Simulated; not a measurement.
# Eu2Nb2O8, r2SCAN: a self-consistent calculation at fixed positions

Program: an electronic-structure code (development build), plane waves with its own PAW datasets. The cell is a known structure type with other elements put in, at an estimated volume. It was generated, and needn't be a real material.

## Input

Lengths are in Å, energies in eV and positions fractional. Keys for the starting density, mixing and convergence are left out.

```yaml
crystal:
  lattice:
    - [-0.41595704, 0.0, 5.16993265]
    - [5.56465623, 0.0, 0.0]
    - [2.5743496, 5.73008858, 2.58496682]
  atoms:
    - { symbol: Eu, position: [0.8798, 0.1298, 0.2404] }
    - { symbol: Eu, position: [0.1202, 0.8702, 0.7596] }
    - { symbol: Nb, position: [0.353, 0.603, 0.294] }
    - { symbol: Nb, position: [0.647, 0.397, 0.706] }
    - { symbol: O, position: [0.486, 0.2958, 0.4342] }
    - { symbol: O, position: [0.0798, 0.77, 0.4342] }
    - { symbol: O, position: [0.514, 0.7042, 0.5658] }
    - { symbol: O, position: [0.9202, 0.23, 0.5658] }
    - { symbol: O, position: [0.7846, 0.4446, 0.9106] }
    - { symbol: O, position: [0.3048, 0.1448, 0.9106] }
    - { symbol: O, position: [0.2154, 0.5554, 0.0894] }
    - { symbol: O, position: [0.6952, 0.8552, 0.0894] }
kpoints:
  mp_grid: { grid: [4, 4, 3], shift: [0.0, 0.0, 0.0] }
magnetization:
  spin_polarized: false
scf:
  occupations: { method: fermi_dirac }
  lower_state_search: standard
hamiltonian:
  pseudopotentials: { kind: paw }
  xc: r2scan
basis:
  ecutwfc: 500
```

## Result

- Free energy: -31240.4023 eV per cell, -2603.3669 eV per atom (its zero depends on the PAW datasets)
- Energy extrapolated to zero smearing: -31240.4003 eV per cell
- Valence electrons: 108
- k-points at the start of the run: 26
- Spin: not polarised

Electrons near each atom are the smooth valence density's integral over a sphere (radii in Å: Eu 1.40, Nb 1.40, O 0.95). The spheres may overlap, only waves up to 11 Å⁻¹ are summed, and the values aren't ionic charges.

| Atom | Electrons |
|---|---|
| Eu 1 | 14.51 |
| Eu 2 | 14.51 |
| Nb 3 | 12.14 |
| Nb 4 | 12.14 |
| O 5 | 5.76 |
| O 6 | 5.76 |
| O 7 | 5.76 |
| O 8 | 5.76 |
| O 9 | 5.76 |
| O 10 | 5.76 |
| O 11 | 5.76 |
| O 12 | 5.76 |

Long-wave Fourier components of the smooth valence density, as its integral over the cell times exp(-iG·r), in electrons:

| h k l | d, Å | Re | Im |
|---|---|---|---|
| 0 0 1 | 5.730 | -5.48 | 0.00 |
| 0 1 0 | 4.993 | -2.79 | 0.00 |
| 0 1 1 | 4.993 | 2.79 | 0.00 |
| 1 0 0 | 4.713 | 4.70 | 0.00 |
| 1 0 1 | 4.713 | 4.70 | 0.00 |
| 1 -1 1 | 3.248 | 35.5 | 0.00 |
| 1 -1 -1 | 3.248 | -35.5 | 0.00 |
| 0 1 2 | 3.146 | -3.12 | 0.00 |
| 0 1 -1 | 3.146 | 3.12 | 0.00 |
| 1 0 -1 | 3.072 | 2.42 | 0.00 |
| 1 0 2 | 3.072 | 2.42 | 0.00 |
| 1 1 0 | 3.072 | 32.1 | 0.00 |
| 1 1 2 | 3.072 | -32.1 | 0.00 |
| 0 0 2 | 2.865 | -9.36 | 0.00 |

This state isn't known to be the ground state.
